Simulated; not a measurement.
# Th2, PBEsol: a self-consistent calculation at fixed positions

Program: an electronic-structure code (development build), plane waves with its own PAW datasets. The cell is a known structure type with other elements put in, then strained and with its atoms displaced. It was generated, and needn't be a real material.

## Input

Lengths are in Å, energies in eV and positions fractional. Keys for the starting density, mixing and convergence are left out.

```yaml
crystal:
  lattice:
    - [1.885161, 3.266789, 0.003802]
    - [-1.886375, 3.26749, -0.000442]
    - [0.006662, 0.003045, 5.925258]
  atoms:
    - { symbol: Th, position: [0.329513, 0.418706, 0.252586] }
    - { symbol: Th, position: [0.642199, 0.710201, 0.753096] }
kpoints:
  mp_grid: { grid: [6, 6, 3], shift: [0.5, 0.0, 0.5] }
magnetization:
  spin_polarized: false
scf:
  occupations: { method: fermi_dirac, width: 0.0469 }
  lower_state_search: "off"
hamiltonian:
  pseudopotentials: { kind: paw }
  xc: pbesol
basis:
  ecutwfc: 420
```

## Result

- Free energy: -26111.8193 eV per cell, -13055.9097 eV per atom (its zero depends on the PAW datasets)
- Energy extrapolated to zero smearing: -26111.8095 eV per cell
- Valence electrons: 24
- k-points at the start of the run: 54
- Spin: not polarised

Electrons near each atom are the smooth valence density's integral over a sphere (radii in Å: Th 1.40). The spheres may overlap, only waves up to 11 Å⁻¹ are summed, and the values aren't ionic charges.

| Atom | Electrons |
|---|---|
| Th 1 | 8.53 |
| Th 2 | 8.53 |

Long-wave Fourier components of the smooth valence density, as its integral over the cell times exp(-iG·r), in electrons:

| h k l | d, Å | Re | Im |
|---|---|---|---|
| 0 0 1 | 5.925 | 0.03 | 0.00 |
| 1 1 0 | 3.267 | -2.70 | 0.88 |
| 0 1 0 | 3.267 | -4.97 | 2.13 |
| 1 0 0 | 3.266 | -4.90 | -0.44 |
| 0 0 2 | 2.963 | -7.19 | 0.26 |
| 1 0 1 | 2.863 | -5.57 | -0.40 |
| 0 1 -1 | 2.863 | 4.91 | -2.00 |
| 1 1 1 | 2.862 | 6.00 | -2.08 |
| 1 1 -1 | 2.860 | -6.06 | 1.86 |
| 0 1 1 | 2.859 | -4.83 | 2.18 |
| 1 0 -1 | 2.857 | 5.51 | 0.59 |
| 1 0 2 | 2.197 | 1.82 | 0.10 |
| 0 1 -2 | 2.196 | 1.87 | -0.72 |
| 1 1 2 | 2.196 | 1.04 | -0.38 |

This state isn't known to be the ground state.
